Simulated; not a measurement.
# Ni2TbP2, PBE +U: a self-consistent calculation at fixed positions

Program: an electronic-structure code (development build), plane waves with its own PAW datasets. The cell matches entry 1539029 of the Crystallography Open Database, at 1.006 times its volume per atom.

## Input

Lengths are in Å, energies in eV and positions fractional. Keys for the starting density, mixing and convergence are left out.

```yaml
crystal:
  lattice:
    - [-1.93874577, 1.93874577, 4.69040891]
    - [1.93874577, -1.93874577, 4.69040891]
    - [1.93874577, 1.93874577, -4.69040891]
  atoms:
    - { symbol: Ni, position: [0.75, 0.25, 0.5], spin: 2.0 }
    - { symbol: Ni, position: [0.25, 0.75, 0.5], spin: 2.0 }
    - { symbol: Tb, position: [0.0, 0.0, 0.0], spin: 6.0 }
    - { symbol: P, position: [0.376, 0.376, 0.0], spin: 0.0 }
    - { symbol: P, position: [0.624, 0.624, 0.0], spin: 0.0 }
kpoints:
  mp_grid: { grid: [5, 5, 7], shift: [0.0, 0.0, 0.0] }
magnetization:
  spin_polarized: true
scf:
  occupations: { method: gaussian, width: 0.1592 }
hamiltonian:
  pseudopotentials: { kind: paw }
  xc: pbe
  hubbard:
    projectors: all-electron-ortho-atomic
    sites:
      - { species: Ni, l: d, u: 1.91, j: 0.99 }
      - { species: Tb, l: f, u: 4.84, j: 0.58 }
basis:
  ecutwfc: 420
```

## Result

- Free energy: -23138.4249 eV per cell, -4627.6850 eV per atom (its zero depends on the PAW datasets)
- Energy extrapolated to zero smearing: -23138.4151 eV per cell
- Valence electrons: 65
- k-points at the start of the run: 88 (the crystal's symmetry wasn't imposed)
- Spin: collinear
- Total spin moment of the cell: about 6.0 μB

Electrons near each atom are the smooth valence density's integral over a sphere (radii in Å: Ni 1.38, Tb 1.40, P 1.39). The spheres may overlap, only waves up to 11 Å⁻¹ are summed, and the values aren't ionic charges. The spin moments are the program's own, from other spheres that don't overlap.

| Atom | Electrons | Spin moment, μB |
|---|---|---|
| Ni 1 | 18.22 | -0.01 |
| Ni 2 | 18.22 | -0.01 |
| Tb 3 | 16.84 | 6.01 |
| P 4 | 5.02 | -0.02 |
| P 5 | 5.02 | -0.02 |

Long-wave Fourier components of the smooth valence density, as its integral over the cell times exp(-iG·r), in electrons:

| h k l | d, Å | Re | Im |
|---|---|---|---|
| 1 1 -1 | 4.690 | -16.8 | 0.00 |
| 0 1 -1 | 3.583 | 9.56 | 0.00 |
| 1 0 0 | 3.583 | 9.56 | 0.00 |
| 0 1 0 | 3.583 | 9.56 | 0.00 |
| 1 0 -1 | 3.583 | 9.56 | 0.00 |
| 0 0 1 | 2.742 | -12.7 | 0.00 |
| 1 -1 0 | 2.742 | -12.7 | 0.00 |
| 1 2 -2 | 2.434 | 10.9 | 0.00 |
| 1 2 -1 | 2.434 | 10.9 | 0.00 |
| 2 1 -1 | 2.434 | 10.9 | 0.00 |
| 2 1 -2 | 2.434 | 10.9 | 0.00 |
| 1 1 0 | 2.367 | 33.1 | 0.00 |
| 0 2 -1 | 2.367 | 33.1 | 0.00 |
| 1 1 -2 | 2.367 | 33.1 | 0.00 |

This state isn't known to be the ground state. An open f shell has many self-consistent states, and a run often ends in a higher one.
